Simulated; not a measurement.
# Ta3C3, PBE: a self-consistent calculation at fixed positions

Program: an electronic-structure code (development build), plane waves with its own PAW datasets. The cell is a slab in vacuum. It was generated, and needn't be a real material.

## Input

Lengths are in Å, energies in eV and positions fractional. Keys for the starting density, mixing and convergence are left out.

```yaml
crystal:
  lattice:
    - [3.172432, 0.0, 0.0]
    - [-1.63486, 2.813647, 0.0]
    - [0.0, 0.0, 15.714697]
  atoms:
    - { symbol: Ta, position: [0.233697, 0.730916, 0.12115] }
    - { symbol: Ta, position: [0.605411, 0.435786, 0.277432] }
    - { symbol: Ta, position: [0.983355, 0.050585, 0.416073] }
    - { symbol: C, position: [0.583023, 0.448436, 0.04015] }
    - { symbol: C, position: [0.948721, 0.066612, 0.19108] }
    - { symbol: C, position: [0.27229, 0.747537, 0.345335] }
kpoints:
  mp_grid: { grid: [7, 6, 1], shift: [0.0, 0.5, 0.0] }
magnetization:
  spin_polarized: false
scf:
  occupations: { method: fermi_dirac }
  lower_state_search: "off"
hamiltonian:
  pseudopotentials: { kind: paw }
  xc: pbe
basis:
  ecutwfc: 420
```

## Result

- Free energy: -30546.9613 eV per cell, -5091.1602 eV per atom (its zero depends on the PAW datasets)
- Energy extrapolated to zero smearing: -30546.9010 eV per cell
- Valence electrons: 51
- k-points at the start of the run: 21
- Spin: not polarised

Electrons near each atom are the smooth valence density's integral over a sphere (radii in Å: Ta 1.40, C 1.06). The spheres may overlap, only waves up to 11 Å⁻¹ are summed, and the values aren't ionic charges.

| Atom | Electrons |
|---|---|
| Ta 1 | 11.64 |
| Ta 2 | 11.83 |
| Ta 3 | 11.47 |
| C 4 | 3.49 |
| C 5 | 4.10 |
| C 6 | 4.29 |

Long-wave Fourier components of the smooth valence density, as its integral over the cell times exp(-iG·r), in electrons:

| h k l | d, Å | Re | Im |
|---|---|---|---|
| 0 0 1 | 15.715 | -0.89 | -35.3 |
| 0 0 2 | 7.857 | -5.45 | 1.66 |
| 0 0 3 | 5.238 | 1.33 | -10.5 |
| 0 0 4 | 3.929 | -6.72 | -0.43 |
| 0 0 5 | 3.143 | -1.71 | -2.66 |
| 0 1 0 | 2.814 | -0.69 | 2.47 |
| 1 -1 0 | 2.784 | 3.15 | -2.48 |
| 0 1 1 | 2.770 | -3.77 | 5.72 |
| 0 1 -1 | 2.770 | -7.11 | 2.29 |
| 1 0 0 | 2.743 | 1.67 | -2.07 |
| 1 -1 1 | 2.741 | -8.68 | -3.69 |
| 1 -1 -1 | 2.741 | -3.55 | -0.55 |
| 1 0 1 | 2.702 | -5.31 | -2.86 |
| 1 0 -1 | 2.702 | -3.30 | -2.83 |

This state isn't known to be the ground state.
